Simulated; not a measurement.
# CaCoO3, LDA +U with spin-orbit coupling: a self-consistent calculation at fixed positions

Program: an electronic-structure code (development build), plane waves with its own PAW datasets. The cell is a known structure type with other elements put in, at an estimated volume. It was generated, and needn't be a real material.

## Input

Lengths are in Å, energies in eV and positions fractional. Keys for the starting density, mixing and convergence are left out.

```yaml
crystal:
  lattice:
    - [3.672484, 0.0, 0.0]
    - [0.0, 3.672484, 0.0]
    - [0.0, 0.0, 3.672484]
  atoms:
    - { symbol: Ca, position: [0.0, 0.0, 0.0] }
    - { symbol: Co, position: [0.5, 0.5, 0.5], spin: 3, spin_axis: [1.0, 0.0, 0.0] }
    - { symbol: O, position: [0.5, 0.5, 0.0] }
    - { symbol: O, position: [0.0, 0.5, 0.5] }
    - { symbol: O, position: [0.5, 0.0, 0.5] }
kpoints:
  mp_grid: { grid: [5, 5, 5], shift: [0.5, 0.5, 0.5] }
magnetization:
  noncollinear: true
  spin_orbit: true
scf:
  occupations: { method: fermi_dirac }
hamiltonian:
  pseudopotentials: { kind: paw_fr }
  xc: lda
  hubbard:
    projectors: all-electron-ortho-atomic
    sites: [{ species: Co, l: d, u_eff: 5.36 }]
basis:
  ecutwfc: 420
```

## Result

- Free energy: -8499.1723 eV per cell, -1699.8345 eV per atom (its zero depends on the PAW datasets)
- Energy extrapolated to zero smearing: -8499.1505 eV per cell
- Valence electrons: 45
- k-points at the start of the run: 18
- Spin: spinor wavefunctions
- Total spin moment of the cell: about (2.7, 0.0, 0.0) μB

Electrons near each atom are the smooth valence density's integral over a sphere (radii in Å: Ca 1.40, Co 1.39, O 0.95). The spheres may overlap, only waves up to 11 Å⁻¹ are summed, and the values aren't ionic charges. The spin moments are the program's own, under a smooth weight round each atom that overlaps its neighbours', so an atom can show some of a neighbour's spin and they needn't add up to the total.

| Atom | Electrons | Spin moment (x, y, z), μB |
|---|---|---|
| Ca 1 | 8.48 | 0.02, 0.00, 0.00 |
| Co 2 | 18.57 | 2.23, 0.00, 0.00 |
| O 3 | 5.70 | 0.43, 0.00, 0.00 |
| O 4 | 5.72 | 0.33, 0.00, 0.00 |
| O 5 | 5.70 | 0.43, 0.00, 0.00 |

Eigenvalues of the Hubbard occupation matrices (spin and orbital together):

- Co 2 3d: 0.24 0.34 0.34 0.52 0.82 0.83 0.99 1.00 1.00 1.00

Long-wave Fourier components of the smooth valence density, as the integral over the cell of the density times exp(-iG·r), in electrons:

| h k l | d, Å | Re | Im |
|---|---|---|---|
| 0 0 1 | 3.672 | -11.9 | 0.00 |
| 0 1 0 | 3.672 | -11.9 | 0.00 |
| 1 0 0 | 3.672 | -11.8 | 0.00 |
| 0 1 1 | 2.597 | 12.3 | 0.00 |
| 0 1 -1 | 2.597 | 12.3 | 0.00 |
| 1 0 1 | 2.597 | 12.3 | 0.00 |
| 1 0 -1 | 2.597 | 12.3 | 0.00 |
| 1 1 0 | 2.597 | 12.3 | 0.00 |
| 1 -1 0 | 2.597 | 12.3 | 0.00 |
| 1 1 1 | 2.120 | 3.66 | 0.00 |
| 1 1 -1 | 2.120 | 3.66 | 0.00 |
| 1 -1 1 | 2.120 | 3.66 | 0.00 |
| 1 -1 -1 | 2.120 | 3.66 | 0.00 |
| 0 0 2 | 1.836 | 19.8 | 0.00 |

This state isn't known to be the ground state.
